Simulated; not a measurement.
# BiRbF6, RPBE: a self-consistent calculation at fixed positions

Program: an electronic-structure code (development build), plane waves with its own PAW datasets. The cell is a slab in vacuum. It was generated, and needn't be a real material.

## Input

Lengths are in Å, energies in eV and positions fractional. Keys for the starting density, mixing and convergence are left out.

```yaml
crystal:
  lattice:
    - [5.194773, 0.0, 0.0]
    - [-0.666675, 5.330447, 0.0]
    - [0.0, 0.0, 14.231941]
  atoms:
    - { symbol: Bi, position: [0.915427, 0.933612, 0.225532] }
    - { symbol: Rb, position: [0.46447, 0.495413, 0.039192] }
    - { symbol: F, position: [0.018017, 0.672513, 0.144584] }
    - { symbol: F, position: [0.77099, 0.088961, 0.119164] }
    - { symbol: F, position: [0.624212, 0.708492, 0.256252] }
    - { symbol: F, position: [0.80174, 0.20525, 0.299484] }
    - { symbol: F, position: [0.079211, 0.805803, 0.325327] }
    - { symbol: F, position: [0.196076, 0.178868, 0.189413] }
kpoints:
  mp_grid: { grid: [4, 4, 1], shift: [0.5, 0.5, 0.0] }
magnetization:
  spin_polarized: false
scf:
  occupations: { method: fermi_dirac }
  lower_state_search: "off"
hamiltonian:
  pseudopotentials: { kind: paw }
  xc: rpbe
basis:
  ecutwfc: 420
```

## Result

- Free energy: -20547.2963 eV per cell, -2568.4120 eV per atom (its zero depends on the PAW datasets)
- Energy extrapolated to zero smearing: -20547.2963 eV per cell
- Valence electrons: 66
- k-points at the start of the run: 8
- Spin: not polarised

Electrons near each atom are the smooth valence density's integral over a sphere (radii in Å: Bi 1.40, Rb 1.40, F 0.96). The spheres may overlap, only waves up to 11 Å⁻¹ are summed, and the values aren't ionic charges.

| Atom | Electrons |
|---|---|
| Bi 1 | 14.16 |
| Rb 2 | 7.42 |
| F 3 | 6.76 |
| F 4 | 6.77 |
| F 5 | 6.77 |
| F 6 | 6.72 |
| F 7 | 6.79 |
| F 8 | 6.77 |

Long-wave Fourier components of the smooth valence density, as its integral over the cell times exp(-iG·r), in electrons:

| h k l | d, Å | Re | Im |
|---|---|---|---|
| 0 0 1 | 14.232 | 16.5 | -53.0 |
| 0 0 2 | 7.116 | -27.9 | -15.5 |
| 0 1 0 | 5.330 | 11.6 | 6.94 |
| 1 0 0 | 5.155 | 16.1 | 11.6 |
| 0 1 1 | 4.992 | 3.90 | -16.2 |
| 0 1 -1 | 4.992 | -9.71 | 12.6 |
| 1 0 1 | 4.846 | 8.76 | -17.0 |
| 1 0 -1 | 4.846 | -13.0 | 18.7 |
| 0 0 3 | 4.744 | -3.70 | 11.5 |
| 0 1 2 | 4.266 | -18.3 | -7.92 |
| 0 1 -2 | 4.266 | -13.5 | -4.29 |
| 1 0 2 | 4.175 | -15.5 | -11.6 |
| 1 0 -2 | 4.175 | -17.5 | -5.42 |
| 1 -1 0 | 3.959 | 14.5 | 2.59 |

This state isn't known to be the ground state.
